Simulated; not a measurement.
# Ru2Sr2Sn8, a composed functional: a self-consistent calculation at fixed positions

Program: an electronic-structure code (development build), plane waves with its own PAW datasets. The cell is a crystal's, with a point defect. It was generated, and needn't be a real material.

## Input

Lengths are in Å, energies in eV and positions fractional. Keys for the starting density, mixing and convergence are left out.

```yaml
crystal:
  lattice:
    - [-0.005362, 6.86518, -0.001145]
    - [6.882402, -0.005362, -0.002138]
    - [3.440292, 3.430858, -5.694008]
  atoms:
    - { symbol: Ru, position: [0.243221, 0.247783, 0.526176] }
    - { symbol: Ru, position: [0.77346, 0.774668, 0.471142] }
    - { symbol: Sr, position: [0.703173, 0.524694, 0.277495] }
    - { symbol: Sn, position: [0.502633, 0.015713, 0.278685] }
    - { symbol: Sn, position: [0.976094, 0.202653, 0.307096] }
    - { symbol: Sn, position: [0.207182, 0.712552, 0.265078] }
    - { symbol: Sn, position: [0.818825, 0.320875, 0.687189] }
    - { symbol: Sn, position: [0.982995, 0.804957, 0.7325] }
    - { symbol: Sn, position: [0.483232, 0.993244, 0.708127] }
    - { symbol: Sn, position: [0.294703, 0.487169, 0.728701] }
    - { symbol: Sr, position: [0.018662, 0.015162, 0.988] }
    - { symbol: Sn, position: [0.494376, 0.514316, 0.997045] }
kpoints:
  mp_grid: { grid: [3, 3, 3], shift: [0.0, 0.0, 0.5] }
magnetization:
  spin_polarized: false
scf:
  occupations: { method: fermi_dirac }
  lower_state_search: "off"
hamiltonian:
  pseudopotentials: { kind: paw }
  xc:
    exchange: { pbe: { weight: 1.0, kappa: 1.287, mu: 0.2211 } }
    correlation: lyp
basis:
  ecutwfc: 420
```

## Result

- Free energy: -67087.0148 eV per cell, -5590.5846 eV per atom (its zero depends on the PAW datasets)
- Energy extrapolated to zero smearing: -67086.9232 eV per cell
- Valence electrons: 164
- k-points at the start of the run: 14
- Spin: not polarised

Electrons near each atom are the smooth valence density's integral over a sphere (radii in Å: Ru 1.40, Sr 1.40, Sn 1.40). The spheres may overlap, only waves up to 11 Å⁻¹ are summed, and the values aren't ionic charges.

| Atom | Electrons |
|---|---|
| Ru 1 | 15.29 |
| Ru 2 | 15.24 |
| Sr 3 | 8.38 |
| Sn 4 | 12.30 |
| Sn 5 | 12.42 |
| Sn 6 | 12.39 |
| Sn 7 | 12.37 |
| Sn 8 | 12.37 |
| Sn 9 | 12.40 |
| Sn 10 | 12.35 |
| Sr 11 | 8.54 |
| Sn 12 | 12.33 |

Long-wave Fourier components of the smooth valence density, as its integral over the cell times exp(-iG·r), in electrons:

| h k l | d, Å | Re | Im |
|---|---|---|---|
| 0 1 1 | 5.891 | -3.00 | 0.87 |
| 0 1 0 | 5.888 | 2.09 | 0.37 |
| 1 0 1 | 5.880 | -4.16 | -2.92 |
| 1 0 0 | 5.878 | 1.10 | -4.01 |
| 0 0 1 | 5.692 | -26.9 | 4.21 |
| 1 -1 0 | 4.864 | 13.7 | 4.49 |
| 1 1 1 | 4.857 | 21.2 | -2.89 |
| 1 -1 -1 | 3.698 | -3.39 | -6.61 |
| 1 -1 1 | 3.698 | 2.56 | 3.39 |
| 1 1 2 | 3.696 | -5.55 | -2.89 |
| 1 1 0 | 3.693 | -2.47 | 2.29 |
| 0 2 1 | 3.441 | 9.71 | 0.71 |
| 2 0 1 | 3.433 | 12.7 | -6.70 |
| 0 1 2 | 3.324 | -11.9 | -0.50 |

This state isn't known to be the ground state.
